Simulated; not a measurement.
# Cu2Se2, PBE: a self-consistent calculation at fixed positions

Program: an electronic-structure code (development build), plane waves with its own PAW datasets. The cell is a known structure type with other elements put in, at an estimated volume. It was generated, and needn't be a real material.

## Input

Lengths are in Å, energies in eV and positions fractional. Keys for the starting density, mixing and convergence are left out.

```yaml
crystal:
  lattice:
    - [2.63250324, 2.63250324, 0.0]
    - [-2.63250324, 2.63250324, 0.0]
    - [0.0, 0.0, 5.26500649]
  atoms:
    - { symbol: Cu, position: [0.0, 0.0, 0.0], spin: 1.0 }
    - { symbol: Cu, position: [0.5, 0.5, 0.5], spin: -1.0 }
    - { symbol: Se, position: [0.0, 0.0, 0.5] }
    - { symbol: Se, position: [0.5, 0.5, 0.0] }
kpoints:
  mp_grid: { grid: [5, 5, 4], shift: [0.0, 0.0, 0.0] }
magnetization:
  spin_polarized: true
scf:
  occupations: { method: gaussian, width: 0.0174 }
hamiltonian:
  pseudopotentials: { kind: paw }
  xc: pbe
basis:
  ecutwfc: 420
```

## Result

- Free energy: -24188.6808 eV per cell, -6047.1702 eV per atom (its zero depends on the PAW datasets)
- Energy extrapolated to zero smearing: -24188.6803 eV per cell
- Valence electrons: 70
- k-points at the start of the run: 18
- Spin: collinear
- Total spin moment of the cell: about -0.2 μB

Electrons near each atom are the smooth valence density's integral over a sphere (radii in Å: Cu 1.40, Se 1.40). The spheres may overlap, only waves up to 11 Å⁻¹ are summed, and the values aren't ionic charges. The spin moments are the program's own, from other spheres that don't overlap.

| Atom | Electrons | Spin moment, μB |
|---|---|---|
| Cu 1 | 18.45 | -0.03 |
| Cu 2 | 18.45 | -0.03 |
| Se 3 | 15.03 | -0.04 |
| Se 4 | 15.03 | -0.04 |

Long-wave Fourier components of the smooth valence density, as the integral over the cell of the density times exp(-iG·r), in electrons:

| h k l | d, Å | Re | Im |
|---|---|---|---|
| 0 1 1 | 3.040 | 7.33 | 0.00 |
| 0 1 -1 | 3.040 | 7.33 | 0.00 |
| 1 0 1 | 3.040 | 7.33 | 0.00 |
| 1 0 -1 | 3.040 | 7.33 | 0.00 |
| 0 0 2 | 2.632 | 47.0 | 0.00 |
| 1 1 0 | 2.632 | 47.0 | 0.00 |
| 1 -1 0 | 2.632 | 47.0 | 0.00 |
| 1 1 2 | 1.861 | 35.9 | 0.00 |
| 1 1 -2 | 1.861 | 35.9 | 0.00 |
| 1 -1 2 | 1.861 | 35.9 | 0.00 |
| 1 -1 -2 | 1.861 | 35.9 | 0.00 |
| 0 2 0 | 1.861 | 35.9 | 0.00 |
| 2 0 0 | 1.861 | 35.9 | 0.00 |
| 0 1 3 | 1.587 | 6.37 | 0.00 |

This state isn't known to be the ground state.
